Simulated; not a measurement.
# Pd3LuB, r2SCAN: a self-consistent calculation at fixed positions

Program: an electronic-structure code (development build), plane waves with its own PAW datasets. The cell is a known structure type with other elements put in, at an estimated volume. It was generated, and needn't be a real material.

## Input

Lengths are in Å, energies in eV and positions fractional. Keys for the starting density, mixing and convergence are left out.

```yaml
crystal:
  lattice:
    - [4.141031, 0.0, 0.0]
    - [0.0, 4.141031, 0.0]
    - [0.0, 0.0, 4.141031]
  atoms:
    - { symbol: Pd, position: [0.0, 0.5, 0.5] }
    - { symbol: Pd, position: [0.5, 0.0, 0.5] }
    - { symbol: Pd, position: [0.5, 0.5, 0.0] }
    - { symbol: Lu, position: [0.0, 0.0, 0.0] }
    - { symbol: B, position: [0.5, 0.5, 0.5] }
kpoints:
  mp_grid: { grid: [4, 4, 4], shift: [0.0, 0.0, 0.0] }
magnetization:
  spin_polarized: false
scf:
  occupations: { method: gaussian, width: 0.029 }
  lower_state_search: "off"
hamiltonian:
  pseudopotentials: { kind: paw }
  xc: r2scan
basis:
  ecutwfc: 500
```

## Result

- Free energy: -35860.3650 eV per cell, -7172.0730 eV per atom (its zero depends on the PAW datasets)
- Energy extrapolated to zero smearing: -35860.3619 eV per cell
- Valence electrons: 82
- k-points at the start of the run: 10
- Spin: not polarised

Electrons near each atom are the smooth valence density's integral over a sphere (radii in Å: Pd 1.40, Lu 1.40, B 1.15). The spheres may overlap, only waves up to 11 Å⁻¹ are summed, and the values aren't ionic charges.

| Atom | Electrons |
|---|---|
| Pd 1 | 17.72 |
| Pd 2 | 17.72 |
| Pd 3 | 17.72 |
| Lu 4 | 22.89 |
| B 5 | 3.44 |

Long-wave Fourier components of the smooth valence density, as its integral over the cell times exp(-iG·r), in electrons:

| h k l | d, Å | Re | Im |
|---|---|---|---|
| 0 0 1 | 4.141 | 3.83 | 0.00 |
| 0 1 0 | 4.141 | 3.83 | 0.00 |
| 1 0 0 | 4.141 | 3.83 | 0.00 |
| 0 1 1 | 2.928 | 6.74 | 0.00 |
| 0 1 -1 | 2.928 | 6.74 | 0.00 |
| 1 0 1 | 2.928 | 6.74 | 0.00 |
| 1 0 -1 | 2.928 | 6.74 | 0.00 |
| 1 1 0 | 2.928 | 6.74 | 0.00 |
| 1 -1 0 | 2.928 | 6.74 | 0.00 |
| 1 1 1 | 2.391 | 41.9 | 0.00 |
| 1 1 -1 | 2.391 | 41.9 | 0.00 |
| 1 -1 1 | 2.391 | 41.9 | 0.00 |
| 1 -1 -1 | 2.391 | 41.9 | 0.00 |
| 0 0 2 | 2.071 | 36.8 | 0.00 |

This state isn't known to be the ground state.
